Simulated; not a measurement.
# CaZn, a composed functional: a self-consistent calculation at fixed positions

Program: an electronic-structure code (development build), plane waves with its own PAW datasets. The cell is a known structure type with other elements put in, at an estimated volume. It was generated, and needn't be a real material.

## Input

Lengths are in Å, energies in eV and positions fractional. Keys for the starting density, mixing and convergence are left out.

```yaml
crystal:
  lattice:
    - [3.708218, 0.0, 0.0]
    - [0.0, 3.708218, 0.0]
    - [0.0, 0.0, 3.708218]
  atoms:
    - { symbol: Ca, position: [0.0, 0.0, 0.0] }
    - { symbol: Zn, position: [0.5, 0.5, 0.5] }
kpoints:
  mp_grid: { grid: [3, 3, 3], shift: [0, 0, 0] }
magnetization:
  spin_polarized: false
scf:
  occupations: { method: fermi_dirac, width: 0.0137 }
hamiltonian:
  pseudopotentials: { kind: paw }
  xc: { exchange: pbe, correlation: pbe, exx: { coeff: 0.078 } }
basis:
  ecutwfc: 420
```

## Result

The hybrid ran on the mesh above. Its free energy and density were then corrected to a 5×5×5 mesh, by adding the change that a PBE run showed between the two meshes.

- Free energy: -5136.4750 eV per cell, -2568.2375 eV per atom (its zero depends on the PAW datasets)
- Valence electrons: 22
- k-points at the start of the run: 4
- Spin: not polarised

Electrons near each atom are the smooth valence density's integral over a sphere (radii in Å: Ca 1.40, Zn 1.40). The spheres may overlap, only waves up to 11 Å⁻¹ are summed, and the values aren't ionic charges.

| Atom | Electrons |
|---|---|
| Ca 1 | 8.45 |
| Zn 2 | 11.12 |

Long-wave Fourier components of the smooth valence density, as its integral over the cell times exp(-iG·r), in electrons:

| h k l | d, Å | Re | Im |
|---|---|---|---|
| 0 0 1 | 3.708 | -2.87 | 0.00 |
| 0 1 0 | 3.708 | -2.87 | 0.00 |
| 1 0 0 | 3.708 | -2.87 | 0.00 |
| 0 1 1 | 2.622 | 12.7 | 0.00 |
| 0 1 -1 | 2.622 | 12.7 | 0.00 |
| 1 0 1 | 2.622 | 12.7 | 0.00 |
| 1 0 -1 | 2.622 | 12.7 | 0.00 |
| 1 1 0 | 2.622 | 12.7 | 0.00 |
| 1 -1 0 | 2.622 | 12.7 | 0.00 |
| 1 1 1 | 2.141 | -2.70 | 0.00 |
| 1 1 -1 | 2.141 | -2.70 | 0.00 |
| 1 -1 1 | 2.141 | -2.70 | 0.00 |
| 1 -1 -1 | 2.141 | -2.70 | 0.00 |
| 0 0 2 | 1.854 | 9.17 | 0.00 |

A later search on this cell and these settings reached a state 16 meV per atom lower, so the state above isn't the ground state.
